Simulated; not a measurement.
# LaO6Ba2Ru, a composed functional: a self-consistent calculation at fixed positions

Program: an electronic-structure code (development build), plane waves with its own PAW datasets. The cell is strained, with displaced atoms. It was generated, and needn't be a real material.

## Input

Lengths are in Å, energies in eV and positions fractional. Keys for the starting density, mixing and convergence are left out.

```yaml
crystal:
  lattice:
    - [2.95891, 2.939962, 4.184439]
    - [2.965652, -2.962745, 4.212494]
    - [5.992932, -0.003575, -0.013766]
  atoms:
    - { symbol: La, position: [0.510127, 0.498115, 0.988392] }
    - { symbol: O, position: [0.194744, 0.758612, 0.287792] }
    - { symbol: O, position: [0.807177, 0.249872, 0.689575] }
    - { symbol: O, position: [0.803871, 0.239878, 0.230598] }
    - { symbol: O, position: [0.192522, 0.748039, 0.774824] }
    - { symbol: Ba, position: [0.750273, 0.727464, 0.261255] }
    - { symbol: Ba, position: [0.244855, 0.256212, 0.743444] }
    - { symbol: Ru, position: [0.001527, 0.011921, 0.489362] }
    - { symbol: O, position: [0.266955, 0.192065, 0.268133] }
    - { symbol: O, position: [0.751879, 0.806135, 0.71821] }
kpoints:
  mp_grid: { grid: [2, 2, 2], shift: [0, 0, 0] }
magnetization:
  spin_polarized: false
scf:
  occupations: { method: fermi_dirac }
hamiltonian:
  pseudopotentials: { kind: paw }
  xc: { exchange: pbesol, correlation: pbesol, exx: { coeff: 0.283 } }
basis:
  ecutwfc: 420
```

## Result

The hybrid ran on the mesh above. Its free energy and density were then corrected to a 4×4×4 mesh, by adding the change that a PBEsol run showed between the two meshes.

- Free energy: -27205.0844 eV per cell, -2720.5084 eV per atom (its zero depends on the PAW datasets)
- Valence electrons: 83
- k-points at the start of the run: 8
- Spin: not polarised

Electrons near each atom are the smooth valence density's integral over a sphere (radii in Å: La 1.40, O 0.95, Ba 1.40, Ru 1.40). The spheres may overlap, only waves up to 11 Å⁻¹ are summed, and the values aren't ionic charges.

| Atom | Electrons |
|---|---|
| La 1 | 8.49 |
| O 2 | 5.71 |
| O 3 | 5.77 |
| O 4 | 5.74 |
| O 5 | 5.70 |
| Ba 6 | 7.36 |
| Ba 7 | 7.35 |
| Ru 8 | 16.19 |
| O 9 | 5.74 |
| O 10 | 5.72 |

Long-wave Fourier components of the smooth valence density, as the integral over the cell of the density times exp(-iG·r), in electrons:

| h k l | d, Å | Re | Im |
|---|---|---|---|
| 0 0 1 | 4.905 | -9.69 | -0.65 |
| 1 1 1 | 4.856 | -9.24 | 0.30 |
| 0 1 0 | 4.848 | 8.75 | -0.97 |
| 1 0 0 | 4.816 | 12.8 | 0.35 |
| 0 1 1 | 4.209 | -18.0 | -0.32 |
| 1 1 0 | 4.205 | 17.2 | -1.34 |
| 1 0 1 | 4.202 | -17.6 | -1.31 |
| 1 1 2 | 2.996 | 11.6 | 0.30 |
| 0 1 -1 | 2.991 | -11.7 | 2.17 |
| 1 0 -1 | 2.978 | -11.8 | -0.64 |
| 1 2 1 | 2.971 | -12.0 | -0.52 |
| 2 1 1 | 2.954 | -11.5 | -0.57 |
| 1 -1 0 | 2.951 | 11.1 | -0.42 |
| 1 0 2 | 2.554 | 8.66 | 1.12 |

This state isn't known to be the ground state.
